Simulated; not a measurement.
# PdCr2S4, a composed functional: a self-consistent calculation at fixed positions

Program: an electronic-structure code (development build), plane waves with its own PAW datasets. The cell is a known structure type with other elements put in, at an estimated volume. It was generated, and needn't be a real material.

## Input

Lengths are in Å, energies in eV and positions fractional. Keys for the starting density, mixing and convergence are left out.

```yaml
crystal:
  lattice:
    - [0.0, 3.418813, 0.0]
    - [5.937939, 0.0, 0.0]
    - [-2.866935, 1.709407, -5.567128]
  atoms:
    - { symbol: Pd, position: [0.5, 0.5, 0.0] }
    - { symbol: Cr, position: [0.242, 0.7673, 0.516] }
    - { symbol: Cr, position: [0.758, 0.2327, 0.484] }
    - { symbol: S, position: [0.87, 0.478, 0.26] }
    - { symbol: S, position: [0.13, 0.522, 0.74] }
    - { symbol: S, position: [0.381, 0.942, 0.238] }
    - { symbol: S, position: [0.619, 0.058, 0.762] }
kpoints:
  mp_grid: { grid: [6, 4, 3], shift: [0.5, 0.5, 0.5] }
magnetization:
  spin_polarized: false
scf:
  occupations: { method: fermi_dirac }
  lower_state_search: "off"
hamiltonian:
  pseudopotentials: { kind: paw }
  xc: { exchange: r2scan, correlation: pbe }
basis:
  ecutwfc: 500
```

## Result

- Free energy: -17375.6688 eV per cell, -2482.2384 eV per atom (its zero depends on the PAW datasets)
- Energy extrapolated to zero smearing: -17375.5191 eV per cell
- Valence electrons: 70
- k-points at the start of the run: 36
- Spin: not polarised

Electrons near each atom are the smooth valence density's integral over a sphere (radii in Å: Pd 1.40, Cr 1.40, S 1.32). The spheres may overlap, only waves up to 11 Å⁻¹ are summed, and the values aren't ionic charges.

| Atom | Electrons |
|---|---|
| Pd 1 | 17.65 |
| Cr 2 | 13.40 |
| Cr 3 | 13.40 |
| S 4 | 5.56 |
| S 5 | 5.56 |
| S 6 | 5.48 |
| S 7 | 5.48 |

Long-wave Fourier components of the smooth valence density, as its integral over the cell times exp(-iG·r), in electrons:

| h k l | d, Å | Re | Im |
|---|---|---|---|
| 0 0 1 | 5.567 | -8.48 | 0.00 |
| 0 1 0 | 5.279 | -13.2 | 0.00 |
| 0 1 -1 | 5.199 | -16.2 | 0.00 |
| 1 0 0 | 3.268 | -11.6 | 0.00 |
| 1 0 1 | 3.268 | -11.6 | 0.00 |
| 0 1 1 | 3.173 | -14.1 | 0.00 |
| 0 1 -2 | 3.122 | -13.7 | 0.00 |
| 0 2 -1 | 2.969 | 25.0 | 0.00 |
| 1 1 0 | 2.963 | 24.8 | 0.00 |
| 1 -1 1 | 2.963 | 24.8 | 0.00 |
| 0 0 2 | 2.784 | 19.3 | 0.00 |
| 0 2 0 | 2.639 | 0.75 | 0.00 |
| 1 1 1 | 2.625 | -13.1 | 0.00 |
| 1 -1 0 | 2.625 | -13.1 | 0.00 |

This state isn't known to be the ground state.
